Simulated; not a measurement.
# Sc2Cd6, a composed functional: a self-consistent calculation at fixed positions

Program: an electronic-structure code (development build), plane waves with its own PAW datasets. The cell is strained, with displaced atoms. It was generated, and needn't be a real material.

## Input

Lengths are in Å, energies in eV and positions fractional. Keys for the starting density, mixing and convergence are left out.

```yaml
crystal:
  lattice:
    - [3.186105, 5.528906, 0.001453]
    - [-3.145154, 5.505263, -0.064406]
    - [0.050492, -0.027865, 4.917608]
  atoms:
    - { symbol: Sc, position: [0.198231, 0.459722, 0.293703] }
    - { symbol: Sc, position: [0.690892, 0.634341, 0.749183] }
    - { symbol: Cd, position: [0.795718, 0.846272, 0.263172] }
    - { symbol: Cd, position: [0.184414, 0.662699, 0.728373] }
    - { symbol: Cd, position: [0.332748, 0.918187, 0.348168] }
    - { symbol: Cd, position: [0.178569, 0.201926, 0.730819] }
    - { symbol: Cd, position: [0.771472, 0.365082, 0.197974] }
    - { symbol: Cd, position: [0.713352, 0.164729, 0.696262] }
kpoints:
  mp_grid: { grid: [3, 4, 4], shift: [0.5, 0.5, 0.5] }
magnetization:
  spin_polarized: false
scf:
  occupations: { method: fermi_dirac }
  lower_state_search: "off"
hamiltonian:
  pseudopotentials: { kind: paw }
  xc: { exchange: r2scan, correlation: pbesol }
basis:
  ecutwfc: 500
```

## Result

- Free energy: -53948.3836 eV per cell, -6743.5479 eV per atom (its zero depends on the PAW datasets)
- Energy extrapolated to zero smearing: -53948.3040 eV per cell
- Valence electrons: 142
- k-points at the start of the run: 24
- Spin: not polarised

Electrons near each atom are the smooth valence density's integral over a sphere (radii in Å: Sc 1.40, Cd 1.40). The spheres may overlap, only waves up to 11 Å⁻¹ are summed, and the values aren't ionic charges.

| Atom | Electrons |
|---|---|
| Sc 1 | 9.67 |
| Sc 2 | 9.50 |
| Cd 3 | 18.96 |
| Cd 4 | 18.92 |
| Cd 5 | 18.94 |
| Cd 6 | 18.98 |
| Cd 7 | 18.86 |
| Cd 8 | 18.82 |

Long-wave Fourier components of the smooth valence density, as its integral over the cell times exp(-iG·r), in electrons:

| h k l | d, Å | Re | Im |
|---|---|---|---|
| 1 1 0 | 5.517 | 1.18 | -3.08 |
| 1 0 0 | 5.509 | 8.92 | 4.05 |
| 0 1 0 | 5.473 | 3.89 | -2.47 |
| 0 0 1 | 4.917 | -18.2 | 3.19 |
| 0 1 -1 | 3.701 | -26.1 | -0.25 |
| 1 1 -1 | 3.692 | 12.7 | -10.1 |
| 1 0 1 | 3.691 | 21.5 | 16.1 |
| 1 1 1 | 3.650 | -9.31 | 7.14 |
| 1 0 -1 | 3.646 | -14.3 | 7.48 |
| 0 1 1 | 3.615 | 2.80 | -8.16 |
| 2 1 0 | 3.191 | -13.9 | 23.9 |
| 1 2 0 | 3.170 | -22.6 | -11.8 |
| 1 -1 0 | 3.165 | -18.1 | 1.77 |
| 2 2 0 | 2.758 | -25.8 | 11.8 |

This state isn't known to be the ground state.
